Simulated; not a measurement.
# Rh2O2, PBE with spin-orbit coupling: a self-consistent calculation at fixed positions

Program: an electronic-structure code (development build), plane waves with its own PAW datasets. The cell is a known structure type with other elements put in, at an estimated volume. It was generated, and needn't be a real material.

## Input

Lengths are in Å, energies in eV and positions fractional. Keys for the starting density, mixing and convergence are left out.

```yaml
crystal:
  lattice:
    - [2.368037, 1.75879, 0.0]
    - [2.368037, -1.75879, 0.0]
    - [0.78176, 0.0, -5.118639]
  atoms:
    - { symbol: Rh, position: [0.5, 0.0, 0.0], spin: 1, spin_axis: [0.15098, 0.0, -0.98854] }
    - { symbol: Rh, position: [0.0, 0.5, 0.5], spin: 1, spin_axis: [0.15098, 0.0, -0.98854] }
    - { symbol: O, position: [0.4469, 0.5531, 0.75] }
    - { symbol: O, position: [0.5531, 0.4469, 0.25] }
kpoints:
  mp_grid: { grid: [6, 6, 4], shift: [0.5, 0.5, 0.5] }
magnetization:
  noncollinear: true
  spin_orbit: true
scf:
  occupations: { method: fermi_dirac, width: 0.1117 }
hamiltonian:
  pseudopotentials: { kind: paw_fr }
  xc: pbe
basis:
  ecutwfc: 420
```

## Result

- Free energy: -13940.3003 eV per cell, -3485.0751 eV per atom (its zero depends on the PAW datasets)
- Energy extrapolated to zero smearing: -13940.2418 eV per cell
- Valence electrons: 46
- k-points at the start of the run: 42
- Spin: spinor wavefunctions, with every site's spin moment under 0.01 μB

Electrons near each atom are the smooth valence density's integral over a sphere (radii in Å: Rh 1.40, O 0.95). The spheres may overlap, only waves up to 11 Å⁻¹ are summed, and the values aren't ionic charges.

| Atom | Electrons |
|---|---|
| Rh 1 | 16.78 |
| Rh 2 | 16.78 |
| O 3 | 5.83 |
| O 4 | 5.83 |

Long-wave Fourier components of the smooth valence density, as its integral over the cell times exp(-iG·r), in electrons:

| h k l | d, Å | Re | Im |
|---|---|---|---|
| 0 1 0 | 2.812 | -7.79 | 0.00 |
| 1 0 0 | 2.812 | -7.79 | 0.00 |
| 0 1 1 | 2.565 | 15.9 | 0.00 |
| 1 0 1 | 2.565 | -15.9 | 0.00 |
| 0 0 2 | 2.559 | 10.6 | 0.00 |
| 0 1 -1 | 2.376 | 19.3 | 0.00 |
| 1 0 -1 | 2.376 | -19.3 | 0.00 |
| 1 1 0 | 2.341 | -9.49 | 0.00 |
| 0 1 2 | 1.984 | 5.60 | 0.00 |
| 1 0 2 | 1.984 | 5.60 | 0.00 |
| 1 1 2 | 1.874 | -17.7 | 0.00 |
| 0 1 -2 | 1.813 | 4.93 | 0.00 |
| 1 0 -2 | 1.813 | 4.93 | 0.00 |
| 1 -1 0 | 1.759 | -6.78 | 0.00 |

This state isn't known to be the ground state.
